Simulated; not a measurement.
# CdNOCl2, r2SCAN: a self-consistent calculation at fixed positions

Program: an electronic-structure code (development build), plane waves with its own PAW datasets. The cell is a crystal's, with a point defect. It was generated, and needn't be a real material.

## Input

Lengths are in Å, energies in eV and positions fractional. Keys for the starting density, mixing and convergence are left out.

```yaml
crystal:
  lattice:
    - [-4.040483, -0.067993, 0.005639]
    - [-0.076996, -4.068204, 4.008752]
    - [0.065348, 4.161988, 4.103807]
  atoms:
    - { symbol: Cd, position: [0.014312, 0.997741, 0.003622] }
    - { symbol: "N", position: [0.007736, 0.750198, 0.247134] }
    - { symbol: O, position: [0.997569, 0.249692, 0.742831] }
    - { symbol: Cl, position: [0.505773, 0.22701, 0.228088] }
    - { symbol: Cl, position: [0.496489, 0.77822, 0.771033] }
kpoints:
  mp_grid: { grid: [5, 3, 3], shift: [0.5, 0.5, 0.0] }
magnetization:
  spin_polarized: false
scf:
  occupations: { method: gaussian, width: 0.1099 }
  lower_state_search: "off"
hamiltonian:
  pseudopotentials: { kind: paw }
  xc: r2scan
basis:
  ecutwfc: 500
```

## Result

- Free energy: -11378.0299 eV per cell, -2275.6060 eV per atom (its zero depends on the PAW datasets)
- Energy extrapolated to zero smearing: -11377.9760 eV per cell
- Valence electrons: 45
- k-points at the start of the run: 23
- Spin: not polarised

Electrons near each atom are the smooth valence density's integral over a sphere (radii in Å: Cd 1.40, N 1.02, O 0.95, Cl 1.28). The spheres may overlap, only waves up to 11 Å⁻¹ are summed, and the values aren't ionic charges.

| Atom | Electrons |
|---|---|
| Cd 1 | 18.76 |
| N 2 | 4.18 |
| O 3 | 5.25 |
| Cl 4 | 6.02 |
| Cl 5 | 6.02 |

Long-wave Fourier components of the smooth valence density, as its integral over the cell times exp(-iG·r), in electrons:

| h k l | d, Å | Re | Im |
|---|---|---|---|
| 0 0 1 | 5.843 | 18.9 | 0.80 |
| 0 1 0 | 5.709 | 19.2 | -0.99 |
| 0 1 -1 | 4.112 | 16.2 | 0.74 |
| 0 1 1 | 4.056 | 15.5 | 0.29 |
| 1 0 0 | 4.039 | 14.9 | -1.45 |
| 1 0 -1 | 3.357 | 13.0 | -2.10 |
| 1 1 0 | 3.338 | 13.4 | -2.20 |
| 1 0 1 | 3.289 | 12.8 | -0.43 |
| 1 -1 0 | 3.257 | 12.3 | -0.32 |
| 1 1 -1 | 2.932 | -0.81 | -0.19 |
| 0 0 2 | 2.922 | -0.45 | -1.14 |
| 1 1 1 | 2.867 | 26.3 | -1.24 |
| 1 -1 -1 | 2.857 | 26.2 | -1.34 |
| 0 2 0 | 2.855 | -0.20 | 0.57 |

This state isn't known to be the ground state.
